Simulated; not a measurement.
# O3PbTi, PBE: a self-consistent calculation at fixed positions

Program: an electronic-structure code (development build), plane waves with its own PAW datasets. The cell is strained, with displaced atoms. It was generated, and needn't be a real material.

## Input

Lengths are in Å, energies in eV and positions fractional. Keys for the starting density, mixing and convergence are left out.

```yaml
crystal:
  lattice:
    - [4.00043808, 0.00082813, -0.00010417]
    - [0.00082813, 4.00060505, 6.832e-05]
    - [-0.00011034, 7.236e-05, 4.23712095]
  atoms:
    - { symbol: O, position: [0.50653706, 0.00425236, 0.6105912] }
    - { symbol: O, position: [0.00299288, 0.50006221, 0.61696334] }
    - { symbol: O, position: [0.49357037, 0.49929367, 0.12369299] }
    - { symbol: Pb, position: [0.00337585, 0.00357171, 0.99501281] }
    - { symbol: Ti, position: [0.50300168, 0.49893298, 0.52698406] }
kpoints:
  mp_grid: { grid: [5, 5, 4], shift: [0.5, 0.5, 0.0] }
magnetization:
  spin_polarized: false
scf:
  occupations: { method: fermi_dirac }
  lower_state_search: "off"
hamiltonian:
  pseudopotentials: { kind: paw }
  xc: pbe
basis:
  ecutwfc: 420
```

## Result

- Free energy: -16112.4028 eV per cell, -3222.4806 eV per atom (its zero depends on the PAW datasets)
- Energy extrapolated to zero smearing: -16112.4028 eV per cell
- Valence electrons: 44
- k-points at the start of the run: 51
- Spin: not polarised

Electrons near each atom are the smooth valence density's integral over a sphere (radii in Å: O 0.95, Pb 1.40, Ti 1.40). The spheres may overlap, only waves up to 11 Å⁻¹ are summed, and the values aren't ionic charges.

| Atom | Electrons |
|---|---|
| O 1 | 5.66 |
| O 2 | 5.66 |
| O 3 | 5.70 |
| Pb 4 | 11.78 |
| Ti 5 | 11.94 |

Long-wave Fourier components of the smooth valence density, as the integral over the cell of the density times exp(-iG·r), in electrons:

| h k l | d, Å | Re | Im |
|---|---|---|---|
| 0 0 1 | 4.237 | -3.23 | 4.97 |
| 0 1 0 | 4.001 | -4.35 | -0.43 |
| 1 0 0 | 4.000 | -4.34 | -0.13 |
| 0 1 1 | 2.909 | 10.9 | 1.97 |
| 1 0 -1 | 2.909 | 11.3 | -2.76 |
| 0 1 -1 | 2.909 | 10.8 | -2.04 |
| 1 0 1 | 2.909 | 10.9 | 1.79 |
| 1 1 0 | 2.829 | 9.49 | 0.19 |
| 1 -1 0 | 2.828 | 9.48 | 0.13 |
| 1 1 -1 | 2.353 | 8.11 | 6.02 |
| 1 1 1 | 2.353 | 7.96 | -6.63 |
| 1 -1 -1 | 2.352 | 8.00 | 6.49 |
| 1 -1 1 | 2.352 | 8.08 | -6.18 |
| 0 0 2 | 2.119 | 10.5 | -11.2 |

This state isn't known to be the ground state.
